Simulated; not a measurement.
# Rh8Si4, PBE: a self-consistent calculation at fixed positions

Program: an electronic-structure code (development build), plane waves with its own PAW datasets. The cell is a known structure type with other elements put in, then strained and with its atoms displaced. It was generated, and needn't be a real material.

## Input

Lengths are in Å, energies in eV and positions fractional. Keys for the starting density, mixing and convergence are left out.

```yaml
crystal:
  lattice:
    - [5.71824, -0.000729, -0.004214]
    - [-0.000535, 4.1975, -0.004048]
    - [-0.005785, -0.007567, 7.845384]
  atoms:
    - { symbol: Rh, position: [0.151933, 0.266655, 0.573998] }
    - { symbol: Rh, position: [0.305553, 0.753205, 0.082824] }
    - { symbol: Rh, position: [0.677088, 0.264164, 0.922855] }
    - { symbol: Rh, position: [0.842334, 0.741334, 0.426232] }
    - { symbol: Rh, position: [0.025655, 0.235803, 0.194704] }
    - { symbol: Rh, position: [0.473292, 0.759894, 0.714902] }
    - { symbol: Rh, position: [0.534034, 0.26068, 0.303054] }
    - { symbol: Rh, position: [0.966952, 0.756179, 0.806724] }
    - { symbol: Si, position: [0.726585, 0.24589, 0.602478] }
    - { symbol: Si, position: [0.765498, 0.764651, 0.105101] }
    - { symbol: Si, position: [0.226822, 0.243009, 0.895951] }
    - { symbol: Si, position: [0.258099, 0.742799, 0.399177] }
kpoints:
  mp_grid: { grid: [3, 4, 3], shift: [0.0, 0.5, 0.5] }
magnetization:
  spin_polarized: false
scf:
  occupations: { method: fermi_dirac }
  lower_state_search: "off"
hamiltonian:
  pseudopotentials: { kind: paw }
  xc: pbe
basis:
  ecutwfc: 420
```

## Result

- Free energy: -53772.2725 eV per cell, -4481.0227 eV per atom (its zero depends on the PAW datasets)
- Energy extrapolated to zero smearing: -53772.1072 eV per cell
- Valence electrons: 152
- k-points at the start of the run: 18
- Spin: not polarised

Electrons near each atom are the smooth valence density's integral over a sphere (radii in Å: Rh 1.40, Si 1.40). The spheres may overlap, only waves up to 11 Å⁻¹ are summed, and the values aren't ionic charges.

| Atom | Electrons |
|---|---|
| Rh 1 | 16.24 |
| Rh 2 | 16.23 |
| Rh 3 | 16.23 |
| Rh 4 | 16.27 |
| Rh 5 | 16.14 |
| Rh 6 | 16.05 |
| Rh 7 | 16.06 |
| Rh 8 | 16.12 |
| Si 9 | 3.42 |
| Si 10 | 3.36 |
| Si 11 | 3.37 |
| Si 12 | 3.44 |

Long-wave Fourier components of the smooth valence density, as its integral over the cell times exp(-iG·r), in electrons:

| h k l | d, Å | Re | Im |
|---|---|---|---|
| 0 0 1 | 7.845 | 1.62 | -0.03 |
| 1 0 0 | 5.718 | 5.23 | 1.00 |
| 1 0 -1 | 4.624 | -4.19 | 0.32 |
| 1 0 1 | 4.618 | -7.57 | -1.80 |
| 0 1 0 | 4.197 | -1.15 | 0.14 |
| 0 0 2 | 3.923 | -10.1 | 2.11 |
| 0 1 -1 | 3.704 | 21.8 | 1.16 |
| 0 1 1 | 3.698 | -18.1 | 1.28 |
| 1 -1 0 | 3.384 | -1.50 | -1.63 |
| 1 1 0 | 3.383 | 3.25 | -0.14 |
| 1 0 -2 | 3.237 | 37.6 | 2.83 |
| 1 0 2 | 3.232 | -28.1 | -2.96 |
| 1 1 -1 | 3.110 | 27.9 | 1.88 |
| 1 -1 1 | 3.108 | -28.5 | -1.87 |

This state isn't known to be the ground state.
